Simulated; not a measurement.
# Na2O8V2Ca2, PBE: a self-consistent calculation at fixed positions

Program: an electronic-structure code (development build), plane waves with its own PAW datasets. The cell matches entry 1542196 of the Crystallography Open Database, at 1.042 times its volume per atom.

## Input

Lengths are in Å, energies in eV and positions fractional. Keys for the starting density, mixing and convergence are left out.

```yaml
crystal:
  lattice:
    - [2.970131, 4.690881, 0.0]
    - [2.970131, -4.690881, 0.0]
    - [0.0, 0.0, -7.221574]
  atoms:
    - { symbol: Na, position: [0.5, 0.5, 0.0] }
    - { symbol: Na, position: [0.5, 0.5, 0.5] }
    - { symbol: O, position: [0.25, 0.75, 0.44] }
    - { symbol: O, position: [0.75, 0.25, 0.94] }
    - { symbol: O, position: [0.75, 0.25, 0.56] }
    - { symbol: O, position: [0.25, 0.75, 0.06] }
    - { symbol: O, position: [0.71, 0.82, 0.75] }
    - { symbol: O, position: [0.29, 0.18, 0.25] }
    - { symbol: O, position: [0.82, 0.71, 0.25] }
    - { symbol: O, position: [0.18, 0.29, 0.75] }
    - { symbol: V, position: [0.848, 0.152, 0.75] }
    - { symbol: V, position: [0.152, 0.848, 0.25] }
    - { symbol: Ca, position: [0.17, 0.83, 0.75] }
    - { symbol: Ca, position: [0.83, 0.17, 0.25] }
kpoints:
  mp_grid: { grid: [4, 4, 3], shift: [0.0, 0.0, 0.5] }
magnetization:
  spin_polarized: false
scf:
  occupations: { method: fermi_dirac }
  lower_state_search: "off"
hamiltonian:
  pseudopotentials: { kind: paw }
  xc: pbe
basis:
  ecutwfc: 420
```

## Result

- Free energy: -16985.8560 eV per cell, -1213.2754 eV per atom (its zero depends on the PAW datasets)
- Energy extrapolated to zero smearing: -16985.8560 eV per cell
- Valence electrons: 112
- k-points at the start of the run: 14
- Spin: not polarised

Electrons near each atom are the smooth valence density's integral over a sphere (radii in Å: Na 1.40, O 0.95, V 1.40, Ca 1.40). The spheres may overlap, only waves up to 11 Å⁻¹ are summed, and the values aren't ionic charges.

| Atom | Electrons |
|---|---|
| Na 1 | 8.35 |
| Na 2 | 8.35 |
| O 3 | 5.77 |
| O 4 | 5.77 |
| O 5 | 5.77 |
| O 6 | 5.77 |
| O 7 | 5.75 |
| O 8 | 5.75 |
| O 9 | 5.75 |
| O 10 | 5.75 |
| V 11 | 15.75 |
| V 12 | 15.75 |
| Ca 13 | 8.38 |
| Ca 14 | 8.38 |

Long-wave Fourier components of the smooth valence density, as its integral over the cell times exp(-iG·r), in electrons:

| h k l | d, Å | Re | Im |
|---|---|---|---|
| 0 1 0 | 5.019 | 5.88 | 0.00 |
| 1 0 0 | 5.019 | 5.88 | 0.00 |
| 1 -1 0 | 4.691 | -4.43 | 0.00 |
| 0 1 1 | 4.121 | 12.3 | 0.00 |
| 0 1 -1 | 4.121 | -12.3 | 0.00 |
| 1 0 1 | 4.121 | -12.3 | 0.00 |
| 1 0 -1 | 4.121 | 12.3 | 0.00 |
| 1 -1 1 | 3.934 | -20.0 | 0.00 |
| 1 -1 -1 | 3.934 | 20.0 | 0.00 |
| 0 0 2 | 3.611 | -22.2 | 0.00 |
| 1 1 0 | 2.970 | 41.1 | 0.00 |
| 0 1 2 | 2.931 | -29.5 | 0.00 |
| 0 1 -2 | 2.931 | -29.5 | 0.00 |
| 1 0 2 | 2.931 | -29.5 | 0.00 |

This state isn't known to be the ground state.
